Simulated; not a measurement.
# Cs3Se2O8H, PBE: a self-consistent calculation at fixed positions

Program: an electronic-structure code (development build), plane waves with its own PAW datasets. The cell is strained, with displaced atoms. It was generated, and needn't be a real material.

## Input

Lengths are in Å, energies in eV and positions fractional. Keys for the starting density, mixing and convergence are left out.

```yaml
crystal:
  lattice:
    - [5.155574, 3.049876, 0.13086]
    - [5.289015, -3.277561, -0.10296]
    - [3.073941, -0.353467, -7.589462]
  atoms:
    - { symbol: Cs, position: [0.029465, 0.999494, 0.977165] }
    - { symbol: Cs, position: [0.198139, 0.170304, 0.4034] }
    - { symbol: Cs, position: [0.788504, 0.803179, 0.617409] }
    - { symbol: Se, position: [0.426068, 0.448395, 0.776481] }
    - { symbol: Se, position: [0.571638, 0.567901, 0.221674] }
    - { symbol: O, position: [0.668857, 0.327053, 0.30465] }
    - { symbol: O, position: [0.728828, 0.312804, 0.689174] }
    - { symbol: O, position: [0.340724, 0.709868, 0.6799] }
    - { symbol: O, position: [0.265112, 0.677572, 0.30334] }
    - { symbol: O, position: [0.400526, 0.403452, 0.954741] }
    - { symbol: O, position: [0.591585, 0.626568, 0.027354] }
    - { symbol: O, position: [0.297411, 0.272203, 0.75795] }
    - { symbol: O, position: [0.704404, 0.739376, 0.243558] }
    - { symbol: H, position: [0.491498, 0.508508, 0.001201] }
kpoints:
  mp_grid: { grid: [4, 4, 3], shift: [0.0, 0.0, 0.0] }
magnetization:
  spin_polarized: false
scf:
  occupations: { method: fermi_dirac }
  lower_state_search: "off"
hamiltonian:
  pseudopotentials: { kind: paw }
  xc: pbe
basis:
  ecutwfc: 420
```

## Result

- Free energy: -32491.8944 eV per cell, -2320.8496 eV per atom (its zero depends on the PAW datasets)
- Energy extrapolated to zero smearing: -32491.8944 eV per cell
- Valence electrons: 108
- k-points at the start of the run: 26
- Spin: not polarised

Electrons near each atom are the smooth valence density's integral over a sphere (radii in Å: Cs 1.40, Se 1.40, O 0.95, H 0.66). The spheres may overlap, only waves up to 11 Å⁻¹ are summed, and the values aren't ionic charges.

| Atom | Electrons |
|---|---|
| Cs 1 | 6.73 |
| Cs 2 | 6.71 |
| Cs 3 | 6.70 |
| Se 4 | 20.79 |
| Se 5 | 20.85 |
| O 6 | 6.64 |
| O 7 | 5.79 |
| O 8 | 6.19 |
| O 9 | 5.79 |
| O 10 | 6.52 |
| O 11 | 6.16 |
| O 12 | 5.78 |
| O 13 | 5.75 |
| H 14 | 0.78 |

Long-wave Fourier components of the smooth valence density, as its integral over the cell times exp(-iG·r), in electrons:

| h k l | d, Å | Re | Im |
|---|---|---|---|
| 0 0 1 | 7.582 | 4.79 | 2.12 |
| 0 1 0 | 5.316 | -32.9 | 2.96 |
| 1 0 0 | 5.259 | -34.8 | -1.22 |
| 0 1 1 | 5.029 | 7.90 | 1.44 |
| 1 1 1 | 5.015 | -14.6 | 0.93 |
| 1 1 0 | 4.845 | 29.2 | -3.71 |
| 1 0 1 | 4.634 | 7.17 | -0.86 |
| 1 0 -1 | 4.064 | -22.7 | -0.45 |
| 0 1 -1 | 3.892 | -22.9 | 0.43 |
| 0 0 2 | 3.791 | -31.7 | 0.79 |
| 1 1 2 | 3.734 | -22.4 | 0.05 |
| 0 1 2 | 3.569 | 38.5 | -0.62 |
| 1 1 -1 | 3.531 | 28.2 | -0.57 |
| 1 0 2 | 3.301 | 35.9 | -0.29 |

This state isn't known to be the ground state.
